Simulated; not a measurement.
# H2SnNbGa2Ca2, HSE06: a self-consistent calculation at fixed positions

Program: an electronic-structure code (development build), plane waves with its own PAW datasets. The cell is a crystal's, with a point defect. It was generated, and needn't be a real material.

## Input

Lengths are in Å, energies in eV and positions fractional. Keys for the starting density, mixing and convergence are left out.

```yaml
crystal:
  lattice:
    - [6.54286, 4.123468, 0.01386]
    - [-1.962151, 3.744491, -0.014965]
    - [0.016328, -0.01015, 4.811907]
  atoms:
    - { symbol: H, position: [0.325899, 0.023484, 0.961511] }
    - { symbol: H, position: [0.847157, 0.485908, 0.967658] }
    - { symbol: Sn, position: [0.167198, 0.565446, 0.460228] }
    - { symbol: Nb, position: [0.664805, 0.014855, 0.457499] }
    - { symbol: Ga, position: [0.330132, 0.002013, 0.605968] }
    - { symbol: Ga, position: [0.824898, 0.49147, 0.585637] }
    - { symbol: Ca, position: [0.018274, 0.00478, 0.00924] }
    - { symbol: Ca, position: [0.495363, 0.485597, 0.978478] }
kpoints:
  mp_grid: { grid: [2, 3, 2], shift: [0, 0, 0] }
magnetization:
  spin_polarized: false
scf:
  occupations: { method: fermi_dirac }
hamiltonian:
  pseudopotentials: { kind: paw }
  xc: hse06
total_charge: 2
basis:
  ecutwfc: 420
```

## Result

The hybrid ran on the mesh above. Its free energy and density were then corrected to a 3×4×4 mesh, by adding the change that a PBE run showed between the two meshes.

- Free energy: -21832.1191 eV per cell, -2729.0149 eV per atom (its zero depends on the PAW datasets)
- Valence electrons: 73
- k-points at the start of the run: 8
- Spin: not polarised

Electrons near each atom are the smooth valence density's integral over a sphere (radii in Å: H 0.66, Sn 1.40, Nb 1.40, Ga 1.40, Ca 1.40). The spheres may overlap, only waves up to 11 Å⁻¹ are summed, and the values aren't ionic charges.

| Atom | Electrons |
|---|---|
| H 1 | 0.64 |
| H 2 | 0.58 |
| Sn 3 | 12.27 |
| Nb 4 | 11.04 |
| Ga 5 | 12.24 |
| Ga 6 | 12.18 |
| Ca 7 | 8.30 |
| Ca 8 | 8.30 |

Long-wave Fourier components of the smooth valence density, as its integral over the cell times exp(-iG·r), in electrons:

| h k l | d, Å | Re | Im |
|---|---|---|---|
| 1 0 0 | 7.709 | 0.14 | -2.26 |
| 0 0 1 | 4.812 | -21.7 | 8.32 |
| 0 1 0 | 4.214 | -0.59 | 1.55 |
| 1 0 1 | 4.090 | 0.13 | -2.92 |
| 1 0 -1 | 4.074 | -1.05 | 1.46 |
| 2 0 0 | 3.855 | -8.15 | 1.38 |
| 1 1 0 | 3.828 | -1.52 | -2.53 |
| 1 -1 0 | 3.580 | -9.91 | -7.72 |
| 0 1 -1 | 3.182 | 0.36 | -3.17 |
| 0 1 1 | 3.159 | 2.52 | -2.86 |
| 2 0 1 | 3.014 | 13.6 | -3.19 |
| 1 1 -1 | 3.002 | 7.69 | 1.84 |
| 2 0 -1 | 3.002 | 38.1 | 3.94 |
| 1 1 1 | 2.989 | 33.2 | -4.98 |

This state isn't known to be the ground state.
